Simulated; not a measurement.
# Na4C2O6, a composed functional: a self-consistent calculation at fixed positions

Program: an electronic-structure code (development build), plane waves with its own PAW datasets. The cell matches entry 9011305 of the Crystallography Open Database, at 1.042 times its volume per atom.

## Input

Lengths are in Å, energies in eV and positions fractional. Keys for the starting density, mixing and convergence are left out.

```yaml
crystal:
  lattice:
    - [4.510622, 2.654768, 0.0]
    - [4.510622, -2.654768, 0.0]
    - [1.250413, 0.0, -5.949064]
  atoms:
    - { symbol: Na, position: [0.0, 0.0, 0.0] }
    - { symbol: Na, position: [0.0, 0.0, 0.5] }
    - { symbol: Na, position: [0.67125, 0.67125, 0.25216] }
    - { symbol: Na, position: [0.32875, 0.32875, 0.74784] }
    - { symbol: C, position: [0.66454, 0.66454, 0.75113] }
    - { symbol: C, position: [0.33546, 0.33546, 0.24887] }
    - { symbol: O, position: [0.3952, 0.8083, 0.71333] }
    - { symbol: O, position: [0.1917, 0.6048, 0.28667] }
    - { symbol: O, position: [0.6048, 0.1917, 0.28667] }
    - { symbol: O, position: [0.8083, 0.3952, 0.71333] }
    - { symbol: O, position: [0.78941, 0.78941, 0.82528] }
    - { symbol: O, position: [0.21059, 0.21059, 0.17472] }
kpoints:
  mp_grid: { grid: [4, 4, 3], shift: [0.5, 0.5, 0.0] }
magnetization:
  spin_polarized: false
scf:
  occupations: { method: fermi_dirac }
  lower_state_search: "off"
hamiltonian:
  pseudopotentials: { kind: paw }
  xc: { exchange: r2scan, correlation: pbe }
basis:
  ecutwfc: 500
```

## Result

- Free energy: -9876.4333 eV per cell, -823.0361 eV per atom (its zero depends on the PAW datasets)
- Energy extrapolated to zero smearing: -9876.4333 eV per cell
- Valence electrons: 80
- k-points at the start of the run: 16
- Spin: not polarised

Electrons near each atom are the smooth valence density's integral over a sphere (radii in Å: Na 1.40, C 1.06, O 0.95). The spheres may overlap, only waves up to 11 Å⁻¹ are summed, and the values aren't ionic charges.

| Atom | Electrons |
|---|---|
| Na 1 | 8.39 |
| Na 2 | 8.40 |
| Na 3 | 8.20 |
| Na 4 | 8.20 |
| C 5 | 6.01 |
| C 6 | 6.01 |
| O 7 | 6.02 |
| O 8 | 6.02 |
| O 9 | 6.02 |
| O 10 | 6.02 |
| O 11 | 5.99 |
| O 12 | 5.99 |

Long-wave Fourier components of the smooth valence density, as its integral over the cell times exp(-iG·r), in electrons:

| h k l | d, Å | Re | Im |
|---|---|---|---|
| 0 0 1 | 5.949 | -0.18 | 0.00 |
| 0 1 0 | 4.550 | 3.21 | 0.00 |
| 1 0 0 | 4.550 | 3.21 | 0.00 |
| 1 1 0 | 4.414 | 0.96 | 0.00 |
| 1 1 1 | 3.956 | 1.65 | 0.00 |
| 0 1 1 | 3.814 | -1.22 | 0.00 |
| 1 0 1 | 3.814 | -1.22 | 0.00 |
| 0 1 -1 | 3.442 | 5.26 | 0.00 |
| 1 0 -1 | 3.442 | 5.26 | 0.00 |
| 1 1 -1 | 3.240 | -11.1 | 0.00 |
| 0 0 2 | 2.974 | -25.5 | 0.00 |
| 1 1 2 | 2.742 | 11.3 | 0.00 |
| 1 -1 0 | 2.655 | 22.4 | 0.00 |
| 0 1 2 | 2.620 | 16.6 | 0.00 |

This state isn't known to be the ground state.
